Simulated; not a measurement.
# V2P2, r2SCAN: a self-consistent calculation at fixed positions

Program: an electronic-structure code (development build), plane waves with its own PAW datasets. The cell is a known structure type with other elements put in, at an estimated volume. It was generated, and needn't be a real material.

## Input

Lengths are in Å, energies in eV and positions fractional. Keys for the starting density, mixing and convergence are left out.

```yaml
crystal:
  lattice:
    - [0.0, 3.252408, 0.0]
    - [3.252408, 0.0, 0.0]
    - [1.626204, 1.626204, -5.562302]
  atoms:
    - { symbol: V, position: [0.0, 0.0, 0.0] }
    - { symbol: V, position: [0.75, 0.25, 0.5] }
    - { symbol: P, position: [0.5, 0.5, 0.0] }
    - { symbol: P, position: [0.25, 0.75, 0.5] }
kpoints:
  mp_grid: { grid: [6, 6, 3], shift: [0.0, 0.0, 0.5] }
magnetization:
  spin_polarized: false
scf:
  occupations: { method: cold, width: 0.1954 }
  lower_state_search: "off"
hamiltonian:
  pseudopotentials: { kind: paw }
  xc: r2scan
basis:
  ecutwfc: 500
```

## Result

- Free energy: -7353.4168 eV per cell, -1838.3542 eV per atom (its zero depends on the PAW datasets)
- Energy extrapolated to zero smearing: -7353.4209 eV per cell
- Valence electrons: 36
- k-points at the start of the run: 34
- Spin: not polarised

Electrons near each atom are the smooth valence density's integral over a sphere (radii in Å: V 1.40, P 1.39). The spheres may overlap, only waves up to 11 Å⁻¹ are summed, and the values aren't ionic charges.

| Atom | Electrons |
|---|---|
| V 1 | 12.51 |
| V 2 | 12.51 |
| P 3 | 4.91 |
| P 4 | 4.91 |

Long-wave Fourier components of the smooth valence density, as the integral over the cell of the density times exp(-iG·r), in electrons:

| h k l | d, Å | Re | Im |
|---|---|---|---|
| 0 1 0 | 3.122 | 6.67 | -6.67 |
| 0 1 1 | 3.122 | 6.67 | 6.67 |
| 1 0 0 | 3.122 | 6.67 | 6.67 |
| 1 0 1 | 3.122 | 6.67 | -6.67 |
| 0 0 2 | 2.781 | 18.7 | 0.00 |
| 0 1 2 | 2.445 | 6.01 | -6.01 |
| 0 1 -1 | 2.445 | 6.02 | 6.02 |
| 1 0 2 | 2.445 | 6.01 | 6.01 |
| 1 0 -1 | 2.445 | 6.02 | -6.02 |
| 1 1 0 | 2.125 | 13.0 | 0.00 |
| 1 1 2 | 2.125 | 13.0 | 0.00 |
| 1 -1 1 | 2.125 | 13.0 | 0.00 |
| 1 -1 -1 | 2.125 | 13.0 | 0.00 |
| 0 1 3 | 1.836 | 4.96 | 4.96 |

This state isn't known to be the ground state.
